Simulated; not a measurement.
# Bi4Pt6S4, PBE: a self-consistent calculation at fixed positions

Program: an electronic-structure code (development build), plane waves with its own PAW datasets. The cell is strained, with displaced atoms. It was generated, and needn't be a real material.

## Input

Lengths are in Å, energies in eV and positions fractional. Keys for the starting density, mixing and convergence are left out.

```yaml
crystal:
  lattice:
    - [-4.228792, 4.244542, 4.273351]
    - [4.212191, -4.240651, 4.252858]
    - [4.256372, 4.268231, -4.26946]
  atoms:
    - { symbol: Bi, position: [0.502022, 0.999808, 0.487483] }
    - { symbol: Bi, position: [0.010867, 0.013133, 0.014109] }
    - { symbol: Bi, position: [0.994108, 0.481749, 0.491355] }
    - { symbol: Bi, position: [0.489366, 0.504942, 0.005531] }
    - { symbol: Pt, position: [0.242712, 0.532864, 0.280903] }
    - { symbol: Pt, position: [0.746724, 0.960912, 0.208676] }
    - { symbol: Pt, position: [0.286183, 0.256662, 0.542211] }
    - { symbol: Pt, position: [0.211311, 0.751859, 0.959694] }
    - { symbol: Pt, position: [0.53998, 0.294563, 0.256277] }
    - { symbol: Pt, position: [0.957608, 0.211313, 0.749233] }
    - { symbol: S, position: [0.948815, 0.502143, 3.0e-06] }
    - { symbol: S, position: [0.007886, 0.957223, 0.504512] }
    - { symbol: S, position: [0.549899, 0.557136, 0.548552] }
    - { symbol: S, position: [0.499445, 0.000823, 0.948045] }
kpoints:
  mp_grid: { grid: [3, 3, 3], shift: [0.5, 0.5, 0.0] }
magnetization:
  spin_polarized: false
scf:
  occupations: { method: fermi_dirac, width: 0.089 }
  lower_state_search: "off"
hamiltonian:
  pseudopotentials: { kind: paw }
  xc: pbe
basis:
  ecutwfc: 420
```

## Result

- Free energy: -128337.2119 eV per cell, -9166.9437 eV per atom (its zero depends on the PAW datasets)
- Energy extrapolated to zero smearing: -128337.1634 eV per cell
- Valence electrons: 192
- k-points at the start of the run: 14
- Spin: not polarised

Electrons near each atom are the smooth valence density's integral over a sphere (radii in Å: Bi 1.40, Pt 1.40, S 1.32). The spheres may overlap, only waves up to 11 Å⁻¹ are summed, and the values aren't ionic charges.

| Atom | Electrons |
|---|---|
| Bi 1 | 12.74 |
| Bi 2 | 12.75 |
| Bi 3 | 12.76 |
| Bi 4 | 12.76 |
| Pt 5 | 17.10 |
| Pt 6 | 17.08 |
| Pt 7 | 17.07 |
| Pt 8 | 17.06 |
| Pt 9 | 17.09 |
| Pt 10 | 17.09 |
| S 11 | 5.51 |
| S 12 | 5.50 |
| S 13 | 5.50 |
| S 14 | 5.48 |

Long-wave Fourier components of the smooth valence density, as its integral over the cell times exp(-iG·r), in electrons:

| h k l | d, Å | Re | Im |
|---|---|---|---|
| 1 0 0 | 6.027 | 0.55 | -20.8 |
| 0 0 1 | 6.023 | 0.32 | -22.5 |
| 0 1 -1 | 6.021 | 0.61 | 21.6 |
| 1 0 -1 | 6.020 | 0.01 | -21.9 |
| 0 1 0 | 5.997 | -0.99 | -22.3 |
| 1 -1 0 | 5.984 | -0.09 | 23.2 |
| 1 1 -1 | 4.263 | 2.63 | -0.39 |
| 1 -1 1 | 4.256 | 2.44 | 0.42 |
| 1 -1 -1 | 4.234 | 2.10 | 0.37 |
| 1 1 -2 | 3.483 | -10.9 | -26.7 |
| 0 1 -2 | 3.482 | 10.9 | 26.7 |
| 1 0 1 | 3.479 | 10.9 | 25.2 |
| 2 0 -1 | 3.478 | 11.9 | -24.5 |
| 1 1 0 | 3.476 | 10.5 | 25.3 |

This state isn't known to be the ground state.
